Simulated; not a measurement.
# Si4Cr4Se8As, a composed functional +U: a self-consistent calculation at fixed positions

Program: an electronic-structure code (development build), plane waves with its own PAW datasets. The cell is a crystal's, with a point defect. It was generated, and needn't be a real material.

## Input

Lengths are in Å, energies in eV and positions fractional. Keys for the starting density, mixing and convergence are left out.

```yaml
crystal:
  lattice:
    - [5.946943, 3.482498, -0.098159]
    - [-3.499361, 6.159127, -0.203982]
    - [-0.112827, -2.332709, 6.95107]
  atoms:
    - { symbol: Si, position: [0.260296, 0.383378, 0.511698] }
    - { symbol: Si, position: [0.260554, 0.898356, 0.516759] }
    - { symbol: Si, position: [0.729559, 0.132578, 0.508675] }
    - { symbol: Si, position: [0.759984, 0.62774, 0.5024] }
    - { symbol: Cr, position: [0.993818, 0.007319, 0.004052], spin: 3.0 }
    - { symbol: Cr, position: [0.983531, 0.498695, 0.982951], spin: 3.0 }
    - { symbol: Cr, position: [0.513176, 0.749952, 0.004332], spin: -3.0 }
    - { symbol: Cr, position: [0.507374, 0.242873, 0.99646], spin: -3.0 }
    - { symbol: Se, position: [0.139792, 0.205776, 0.800122] }
    - { symbol: Se, position: [0.134869, 0.695076, 0.786559] }
    - { symbol: Se, position: [0.649122, 0.941539, 0.779267] }
    - { symbol: Se, position: [0.640202, 0.444808, 0.809499] }
    - { symbol: Se, position: [0.363344, 0.552402, 0.203915] }
    - { symbol: Se, position: [0.37547, 0.057103, 0.212713] }
    - { symbol: Se, position: [0.874163, 0.302556, 0.1988] }
    - { symbol: Se, position: [0.863236, 0.806212, 0.201662] }
    - { symbol: As, position: [0.512979, 0.837021, 0.356052] }
kpoints:
  mp_grid: { grid: [3, 3, 3], shift: [0.5, 0.5, 0.0] }
magnetization:
  spin_polarized: true
scf:
  occupations: { method: gaussian, width: 0.0191 }
hamiltonian:
  pseudopotentials: { kind: paw }
  xc: { exchange: b88, correlation: lyp }
  hubbard: { projectors: atomic, sites: [{ species: Cr, l: d, u_eff: 6.37 }] }
total_charge: 1
basis:
  ecutwfc: 420
```

## Result

- Free energy: -64795.6200 eV per cell, -3811.5071 eV per atom (its zero depends on the PAW datasets)
- Energy extrapolated to zero smearing: -64795.6195 eV per cell
- Valence electrons: 214
- k-points at the start of the run: 14
- Spin: collinear

Electrons near each atom are the smooth valence density's integral over a sphere (radii in Å: Si 1.40, Cr 1.40, Se 1.40, As 1.40). The spheres may overlap, only waves up to 11 Å⁻¹ are summed, and the values aren't ionic charges. The spin moments are the program's own, from other spheres that don't overlap.

| Atom | Electrons | Spin moment, μB |
|---|---|---|
| Si 1 | 2.65 | -0.12 |
| Si 2 | 3.03 | -0.02 |
| Si 3 | 2.85 | -0.10 |
| Si 4 | 2.79 | -0.10 |
| Cr 5 | 13.24 | -3.62 |
| Cr 6 | 13.29 | -3.61 |
| Cr 7 | 13.37 | -3.73 |
| Cr 8 | 13.24 | -3.80 |
| Se 9 | 15.07 | 0.17 |
| Se 10 | 15.02 | 0.17 |
| Se 11 | 15.10 | 0.20 |
| Se 12 | 15.15 | 0.20 |
| Se 13 | 15.31 | 0.07 |
| Se 14 | 15.28 | 0.07 |
| Se 15 | 15.08 | 0.22 |
| Se 16 | 15.10 | 0.26 |
| As 17 | 14.97 | 0.03 |

Long-wave Fourier components of the smooth valence density, as its integral over the cell times exp(-iG·r), in electrons:

| h k l | d, Å | Re | Im |
|---|---|---|---|
| 0 0 1 | 6.873 | 62.9 | -8.86 |
| 1 0 0 | 6.763 | -13.1 | 5.55 |
| 0 1 0 | 6.762 | 6.90 | 10.2 |
| 0 1 -1 | 5.757 | -15.3 | -1.91 |
| 1 0 -1 | 5.364 | 9.17 | -8.52 |
| 1 -1 0 | 4.893 | -5.24 | 12.8 |
| 1 1 0 | 4.678 | -10.6 | -9.19 |
| 1 1 -1 | 4.676 | 14.9 | -1.16 |
| 1 0 1 | 4.415 | 9.03 | 15.5 |
| 0 1 1 | 4.229 | 1.42 | -15.7 |
| 1 -1 1 | 4.140 | 14.3 | -3.78 |
| 1 -1 -1 | 3.848 | -3.36 | -9.44 |
| 0 1 -2 | 3.518 | 2.72 | -4.59 |
| 0 2 -1 | 3.473 | -4.14 | -9.81 |

This state isn't known to be the ground state.
